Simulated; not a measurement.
# IO6Sr2Zn, r2SCAN: a self-consistent calculation at fixed positions

Program: an electronic-structure code (development build), plane waves with its own PAW datasets. The cell is a known structure type with other elements put in, at an estimated volume. It was generated, and needn't be a real material.

## Input

Lengths are in Å, energies in eV and positions fractional. Keys for the starting density, mixing and convergence are left out.

```yaml
crystal:
  lattice:
    - [0.0, 6.024432, 0.0]
    - [6.024432, 0.0, 0.0]
    - [3.012216, 3.012216, -4.322613]
  atoms:
    - { symbol: I, position: [0.5, 0.5, 0.0] }
    - { symbol: O, position: [0.257, 0.257, 0.486] }
    - { symbol: O, position: [0.743, 0.743, 0.514] }
    - { symbol: O, position: [0.2238, 0.2934, 0.0] }
    - { symbol: O, position: [0.2934, 0.7762, 0.0] }
    - { symbol: O, position: [0.7762, 0.7066, 0.0] }
    - { symbol: O, position: [0.7066, 0.2238, 0.0] }
    - { symbol: Sr, position: [0.75, 0.25, 0.5] }
    - { symbol: Sr, position: [0.25, 0.75, 0.5] }
    - { symbol: Zn, position: [0.0, 0.0, 0.0] }
kpoints:
  mp_grid: { grid: [4, 4, 4], shift: [0.0, 0.0, 0.0] }
magnetization:
  spin_polarized: false
scf:
  occupations: { method: fermi_dirac }
  lower_state_search: "off"
hamiltonian:
  pseudopotentials: { kind: paw }
  xc: r2scan
basis:
  ecutwfc: 500
```

## Result

- Free energy: -21376.2676 eV per cell, -2137.6268 eV per atom (its zero depends on the PAW datasets)
- Energy extrapolated to zero smearing: -21376.2412 eV per cell
- Valence electrons: 85
- k-points at the start of the run: 14
- Spin: not polarised

Electrons near each atom are the smooth valence density's integral over a sphere (radii in Å: I 1.40, O 0.95, Sr 1.40, Zn 1.40). The spheres may overlap, only waves up to 11 Å⁻¹ are summed, and the values aren't ionic charges.

| Atom | Electrons |
|---|---|
| I 1 | 15.23 |
| O 2 | 5.60 |
| O 3 | 5.60 |
| O 4 | 5.62 |
| O 5 | 5.62 |
| O 6 | 5.62 |
| O 7 | 5.62 |
| Sr 8 | 7.91 |
| Sr 9 | 7.91 |
| Zn 10 | 10.99 |

Long-wave Fourier components of the smooth valence density, as its integral over the cell times exp(-iG·r), in electrons:

| h k l | d, Å | Re | Im |
|---|---|---|---|
| 0 1 0 | 4.943 | -4.75 | 0.00 |
| 0 1 1 | 4.943 | -4.75 | 0.00 |
| 1 0 0 | 4.943 | -4.75 | 0.00 |
| 1 0 1 | 4.943 | -4.75 | 0.00 |
| 0 0 1 | 4.323 | 20.0 | 0.00 |
| 1 1 1 | 4.260 | 18.9 | 0.00 |
| 1 -1 0 | 4.260 | 18.9 | 0.00 |
| 1 1 0 | 3.034 | 17.6 | 0.00 |
| 1 1 2 | 3.034 | 17.6 | 0.00 |
| 1 -1 1 | 3.034 | 17.6 | 0.00 |
| 1 -1 -1 | 3.034 | 17.6 | 0.00 |
| 0 2 1 | 3.012 | 20.1 | 0.00 |
| 2 0 1 | 3.012 | 20.1 | 0.00 |
| 0 1 2 | 2.600 | -0.69 | 0.00 |

This state isn't known to be the ground state.
